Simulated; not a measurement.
# F9Co3Fe3, PBE: a self-consistent calculation at fixed positions

Program: an electronic-structure code (development build), plane waves with its own PAW datasets. The cell is a known structure type with other elements put in, then strained and with its atoms displaced. It was generated, and needn't be a real material.

## Input

Lengths are in Å, energies in eV and positions fractional. Keys for the starting density, mixing and convergence are left out.

```yaml
crystal:
  lattice:
    - [2.570048, 4.373685, -0.084919]
    - [-2.556563, 4.365899, -0.021612]
    - [-2.638087, 1.377863, 6.399275]
  atoms:
    - { symbol: F, position: [0.67516, 0.079872, 0.686724] }
    - { symbol: F, position: [0.217458, 0.056585, 0.673955] }
    - { symbol: F, position: [0.691908, 0.583409, 0.700657] }
    - { symbol: F, position: [0.705847, 0.984552, 0.294644] }
    - { symbol: F, position: [0.305783, 0.007996, 0.328208] }
    - { symbol: F, position: [0.299042, 0.436085, 0.303014] }
    - { symbol: Co, position: [0.511713, 0.0065, 0.493599] }
    - { symbol: Fe, position: [0.002344, 0.952402, 0.028703] }
    - { symbol: F, position: [0.499049, 0.512475, 0.985692] }
    - { symbol: F, position: [0.0241, 0.482914, 0.029063] }
    - { symbol: F, position: [0.485176, 0.002652, 0.002182] }
    - { symbol: Co, position: [0.378456, 0.185887, 0.153255] }
    - { symbol: Co, position: [0.65703, 0.724991, 0.876104] }
    - { symbol: Fe, position: [0.182804, 0.622144, 0.619723] }
    - { symbol: Fe, position: [0.817793, 0.422013, 0.314916] }
kpoints:
  mp_grid: { grid: [4, 5, 3], shift: [0.5, 0.5, 0.5] }
magnetization:
  spin_polarized: false
scf:
  occupations: { method: fermi_dirac }
  lower_state_search: "off"
hamiltonian:
  pseudopotentials: { kind: paw }
  xc: pbe
basis:
  ecutwfc: 420
```

## Result

- Free energy: -36058.9667 eV per cell, -2403.9311 eV per atom (its zero depends on the PAW datasets)
- Energy extrapolated to zero smearing: -36058.3190 eV per cell
- Valence electrons: 162
- k-points at the start of the run: 30
- Spin: not polarised

Electrons near each atom are the smooth valence density's integral over a sphere (radii in Å: F 0.96, Co 1.39, Fe 1.40). The spheres may overlap, only waves up to 11 Å⁻¹ are summed, and the values aren't ionic charges.

| Atom | Electrons |
|---|---|
| F 1 | 6.79 |
| F 2 | 6.71 |
| F 3 | 6.93 |
| F 4 | 7.13 |
| F 5 | 7.53 |
| F 6 | 6.83 |
| Co 7 | 20.32 |
| Fe 8 | 15.08 |
| F 9 | 6.89 |
| F 10 | 7.07 |
| F 11 | 6.98 |
| Co 12 | 23.67 |
| Co 13 | 20.30 |
| Fe 14 | 14.98 |
| Fe 15 | 15.09 |

Long-wave Fourier components of the smooth valence density, as its integral over the cell times exp(-iG·r), in electrons:

| h k l | d, Å | Re | Im |
|---|---|---|---|
| 0 0 1 | 6.383 | 7.22 | -9.32 |
| 0 1 1 | 4.311 | -33.0 | -0.72 |
| 1 1 0 | 4.282 | -32.9 | 0.09 |
| 1 0 0 | 4.281 | -23.8 | 0.90 |
| 1 0 -1 | 4.069 | 13.8 | 6.02 |
| 0 1 0 | 3.996 | 15.2 | 2.80 |
| 1 1 1 | 3.939 | 7.88 | 3.99 |
| 1 1 -1 | 3.266 | 0.83 | -12.5 |
| 0 1 2 | 3.260 | 5.76 | 4.80 |
| 1 0 1 | 3.197 | -1.07 | 5.30 |
| 0 0 2 | 3.191 | 4.78 | -7.48 |
| 1 0 -2 | 2.945 | 28.9 | 1.61 |
| 0 1 -1 | 2.881 | 26.9 | 8.32 |
| 1 1 2 | 2.846 | 27.6 | 2.72 |

This state isn't known to be the ground state.
